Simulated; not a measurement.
# Co2Cl6Rb2, r2SCAN +U: a self-consistent calculation at fixed positions

Program: an electronic-structure code (development build), plane waves with its own PAW datasets. The cell is a known structure type with other elements put in, at an estimated volume. It was generated, and needn't be a real material.

## Input

Lengths are in Å, energies in eV and positions fractional. Keys for the starting density, mixing and convergence are left out.

```yaml
crystal:
  lattice:
    - [0.0, 4.88486423, 4.88486423]
    - [4.88486423, 0.0, 4.88486423]
    - [4.88486423, 4.88486423, 0.0]
  symmetry: { detect: false, time_reversal: true }
  atoms:
    - { symbol: Co, position: [0.0, 0.0, 0.0], spin: 3.0 }
    - { symbol: Co, position: [0.5, 0.5, 0.5], spin: -3.0 }
    - { symbol: Cl, position: [0.75, 0.25, 0.25] }
    - { symbol: Cl, position: [0.25, 0.75, 0.75] }
    - { symbol: Cl, position: [0.25, 0.75, 0.25] }
    - { symbol: Cl, position: [0.75, 0.25, 0.75] }
    - { symbol: Cl, position: [0.25, 0.25, 0.75] }
    - { symbol: Cl, position: [0.75, 0.75, 0.25] }
    - { symbol: Rb, position: [0.25, 0.25, 0.25] }
    - { symbol: Rb, position: [0.75, 0.75, 0.75] }
kpoints:
  mp_grid: { grid: [3, 3, 3], shift: [0.0, 0.0, 0.0] }
magnetization:
  spin_polarized: true
scf:
  occupations: { method: fermi_dirac }
hamiltonian:
  pseudopotentials: { kind: paw }
  xc: r2scan
  hubbard:
    projectors: all-electron-ortho-atomic
    sites: [{ species: Co, l: d, u_eff: 5.48 }]
basis:
  ecutwfc: 500
```

## Result

- Free energy: -23333.8062 eV per cell, -2333.3806 eV per atom (its zero depends on the PAW datasets)
- Energy extrapolated to zero smearing: -23333.8062 eV per cell
- Valence electrons: 94
- k-points at the start of the run: 14
- Spin: collinear
- Total spin moment of the cell: about 0.0 μB

Electrons near each atom are the smooth valence density's integral over a sphere (radii in Å: Co 1.39, Cl 1.28, Rb 1.40). The spheres may overlap, only waves up to 11 Å⁻¹ are summed, and the values aren't ionic charges. The spin moments are the program's own, from other spheres that don't overlap.

| Atom | Electrons | Spin moment, μB |
|---|---|---|
| Co 1 | 15.97 | 2.73 |
| Co 2 | 15.97 | -2.73 |
| Cl 3 | 6.31 | 0.00 |
| Cl 4 | 6.31 | 0.00 |
| Cl 5 | 6.31 | 0.00 |
| Cl 6 | 6.31 | 0.00 |
| Cl 7 | 6.31 | 0.00 |
| Cl 8 | 6.31 | 0.00 |
| Rb 9 | 7.45 | 0.00 |
| Rb 10 | 7.45 | 0.00 |

Long-wave Fourier components of the smooth valence density, as the integral over the cell of the density times exp(-iG·r), in electrons:

| h k l | d, Å | Re | Im |
|---|---|---|---|
| 0 1 1 | 4.885 | 27.4 | 0.00 |
| 1 0 1 | 4.885 | 27.4 | 0.00 |
| 1 1 0 | 4.885 | 27.4 | 0.00 |
| 0 1 -1 | 3.454 | 27.5 | 0.00 |
| 1 0 -1 | 3.454 | 27.5 | 0.00 |
| 1 1 2 | 3.454 | 27.6 | 0.00 |
| 1 2 1 | 3.454 | 27.5 | 0.00 |
| 1 -1 0 | 3.454 | 27.5 | 0.00 |
| 2 1 1 | 3.454 | 27.5 | 0.00 |
| 0 2 1 | 2.946 | 0.02 | 0.00 |
| 1 1 -1 | 2.946 | -0.04 | 0.00 |
| 1 -1 1 | 2.946 | -0.02 | 0.00 |
| 1 -1 -1 | 2.946 | -0.02 | 0.00 |
| 2 0 1 | 2.946 | 0.02 | 0.00 |

This state isn't known to be the ground state.
